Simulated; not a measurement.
# EuZn12, PBE: a self-consistent calculation at fixed positions

Program: an electronic-structure code (development build), plane waves with its own PAW datasets. The cell is a known structure type with other elements put in, then strained and with its atoms displaced. It was generated, and needn't be a real material.

## Input

Lengths are in Å, energies in eV and positions fractional. Keys for the starting density, mixing and convergence are left out.

```yaml
crystal:
  lattice:
    - [-0.044072, -0.081101, 5.207135]
    - [3.917976, -4.025359, 2.635106]
    - [4.230751, 4.294061, -2.710183]
  atoms:
    - { symbol: Eu, position: [0.023567, 0.004595, 0.016886] }
    - { symbol: Zn, position: [0.436287, 0.005755, 0.492259] }
    - { symbol: Zn, position: [0.577271, 0.488325, 0.053972] }
    - { symbol: Zn, position: [0.994186, 0.021816, 0.509998] }
    - { symbol: Zn, position: [0.008294, 0.431128, 0.991937] }
    - { symbol: Zn, position: [0.959657, 0.376903, 0.334103] }
    - { symbol: Zn, position: [0.369464, 0.616181, 0.357631] }
    - { symbol: Zn, position: [0.977417, 0.657405, 0.634109] }
    - { symbol: Zn, position: [0.608863, 0.311276, 0.654075] }
    - { symbol: Zn, position: [0.45082, 0.837644, 0.736375] }
    - { symbol: Zn, position: [0.274171, 0.290257, 0.749688] }
    - { symbol: Zn, position: [0.517926, 0.170226, 0.178441] }
    - { symbol: Zn, position: [0.686455, 0.804097, 0.244951] }
kpoints:
  mp_grid: { grid: [4, 3, 3], shift: [0.5, 0.5, 0.0] }
magnetization:
  spin_polarized: false
scf:
  occupations: { method: fermi_dirac }
  lower_state_search: "off"
hamiltonian:
  pseudopotentials: { kind: paw }
  xc: pbe
basis:
  ecutwfc: 420
```

## Result

- Free energy: -48582.4464 eV per cell, -3737.1113 eV per atom (its zero depends on the PAW datasets)
- Energy extrapolated to zero smearing: -48582.0212 eV per cell
- Valence electrons: 161
- k-points at the start of the run: 18
- Spin: not polarised

Electrons near each atom are the smooth valence density's integral over a sphere (radii in Å: Eu 1.40, Zn 1.40). The spheres may overlap, only waves up to 11 Å⁻¹ are summed, and the values aren't ionic charges.

| Atom | Electrons |
|---|---|
| Eu 1 | 15.00 |
| Zn 2 | 12.23 |
| Zn 3 | 12.13 |
| Zn 4 | 11.99 |
| Zn 5 | 11.71 |
| Zn 6 | 12.07 |
| Zn 7 | 11.49 |
| Zn 8 | 11.67 |
| Zn 9 | 11.81 |
| Zn 10 | 11.91 |
| Zn 11 | 12.12 |
| Zn 12 | 11.91 |
| Zn 13 | 12.00 |

Long-wave Fourier components of the smooth valence density, as its integral over the cell times exp(-iG·r), in electrons:

| h k l | d, Å | Re | Im |
|---|---|---|---|
| 0 0 1 | 5.981 | -7.70 | -4.19 |
| 0 1 0 | 5.603 | 1.15 | -9.37 |
| 1 1 -1 | 4.462 | 9.62 | -1.37 |
| 1 0 -1 | 4.416 | -7.58 | 2.40 |
| 1 1 0 | 4.352 | -5.44 | -7.00 |
| 1 0 0 | 4.336 | -5.37 | -0.91 |
| 0 1 -1 | 4.111 | -13.0 | -10.0 |
| 0 1 1 | 4.067 | -6.64 | -7.06 |
| 1 1 -2 | 3.107 | 8.41 | -6.85 |
| 1 0 -2 | 3.082 | 15.4 | -10.3 |
| 1 0 1 | 3.001 | 17.0 | 7.41 |
| 1 1 1 | 2.998 | -0.28 | -5.87 |
| 0 0 2 | 2.990 | 0.65 | -16.1 |
| 1 2 -1 | 2.976 | -6.36 | -0.13 |

This state isn't known to be the ground state.
